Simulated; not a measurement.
# Li2F4O7Ba2Ag3Nd, PBE: a self-consistent calculation at fixed positions

Program: an electronic-structure code (development build), plane waves with its own PAW datasets. The cell is a stack of two films. It was generated, and needn't be a real material.

## Input

Lengths are in Å, energies in eV and positions fractional. Keys for the starting density, mixing and convergence are left out.

```yaml
crystal:
  lattice:
    - [4.137181, 0.005699, 0.000812]
    - [0.004724, 3.438135, -0.00381]
    - [0.003497, -0.019781, 17.828821]
  atoms:
    - { symbol: Li, position: [0.483848, 0.006657, 0.08495] }
    - { symbol: Li, position: [0.999891, 0.505954, 0.193635] }
    - { symbol: F, position: [0.797011, 0.014943, 0.151774] }
    - { symbol: F, position: [0.30862, 0.498541, 0.129921] }
    - { symbol: F, position: [0.195315, 0.016965, 0.019981] }
    - { symbol: F, position: [0.693833, 0.522858, 0.044864] }
    - { symbol: O, position: [0.485905, 0.592514, 0.422954] }
    - { symbol: O, position: [0.498974, 0.600686, 0.921116] }
    - { symbol: O, position: [0.998598, 0.613088, 0.580586] }
    - { symbol: O, position: [0.970322, 0.597905, 0.765629] }
    - { symbol: Ba, position: [0.977551, 0.083164, 0.445073] }
    - { symbol: Ba, position: [0.977485, 0.089106, 0.90024] }
    - { symbol: Ag, position: [0.490185, 0.600539, 0.305472] }
    - { symbol: O, position: [0.47751, 0.098995, 0.307439] }
    - { symbol: Nd, position: [0.982092, 0.109421, 0.670371] }
    - { symbol: O, position: [0.486771, 0.082246, 0.580053] }
    - { symbol: O, position: [0.482429, 0.101876, 0.766258] }
    - { symbol: Ag, position: [0.489539, 0.615087, 0.561718] }
    - { symbol: Ag, position: [0.478096, 0.595812, 0.780685] }
kpoints:
  mp_grid: { grid: [4, 5, 1], shift: [0.0, 0.0, 0.5] }
magnetization:
  spin_polarized: false
scf:
  occupations: { method: fermi_dirac }
  lower_state_search: "off"
hamiltonian:
  pseudopotentials: { kind: paw }
  xc: pbe
basis:
  ecutwfc: 420
```

## Result

- Free energy: -49606.8795 eV per cell, -2610.8884 eV per atom (its zero depends on the PAW datasets)
- Energy extrapolated to zero smearing: -49606.4034 eV per cell
- Valence electrons: 167
- k-points at the start of the run: 11
- Spin: not polarised

Electrons near each atom are the smooth valence density's integral over a sphere (radii in Å: Li 1.40, F 0.96, O 0.95, Ba 1.40, Ag 1.40, Nd 1.40). The spheres may overlap, only waves up to 11 Å⁻¹ are summed, and the values aren't ionic charges.

| Atom | Electrons |
|---|---|
| Li 1 | 4.82 |
| Li 2 | 3.58 |
| F 3 | 6.64 |
| F 4 | 6.61 |
| F 5 | 6.64 |
| F 6 | 6.48 |
| O 7 | 5.60 |
| O 8 | 5.41 |
| O 9 | 5.70 |
| O 10 | 5.67 |
| Ba 11 | 7.42 |
| Ba 12 | 7.47 |
| Ag 13 | 19.37 |
| O 14 | 5.96 |
| Nd 15 | 11.61 |
| O 16 | 6.06 |
| O 17 | 6.01 |
| Ag 18 | 19.60 |
| Ag 19 | 19.51 |

Long-wave Fourier components of the smooth valence density, as its integral over the cell times exp(-iG·r), in electrons:

| h k l | d, Å | Re | Im |
|---|---|---|---|
| 0 0 1 | 17.829 | -13.2 | 16.4 |
| 0 0 2 | 8.914 | -8.95 | -8.17 |
| 0 0 3 | 5.943 | 1.30 | -2.13 |
| 0 0 4 | 4.457 | 4.29 | -36.2 |
| 1 0 0 | 4.137 | -41.1 | -2.79 |
| 1 0 1 | 4.030 | 12.1 | 7.57 |
| 1 0 -1 | 4.030 | 10.6 | -7.06 |
| 1 0 2 | 3.753 | 12.0 | -14.9 |
| 1 0 -2 | 3.752 | 7.81 | 13.3 |
| 0 0 5 | 3.566 | 4.74 | 28.6 |
| 0 1 0 | 3.438 | -22.5 | 18.4 |
| 1 0 3 | 3.396 | 0.15 | -8.08 |
| 1 0 -3 | 3.395 | -0.21 | 3.29 |
| 0 1 -1 | 3.377 | 8.67 | -6.05 |

This state isn't known to be the ground state.
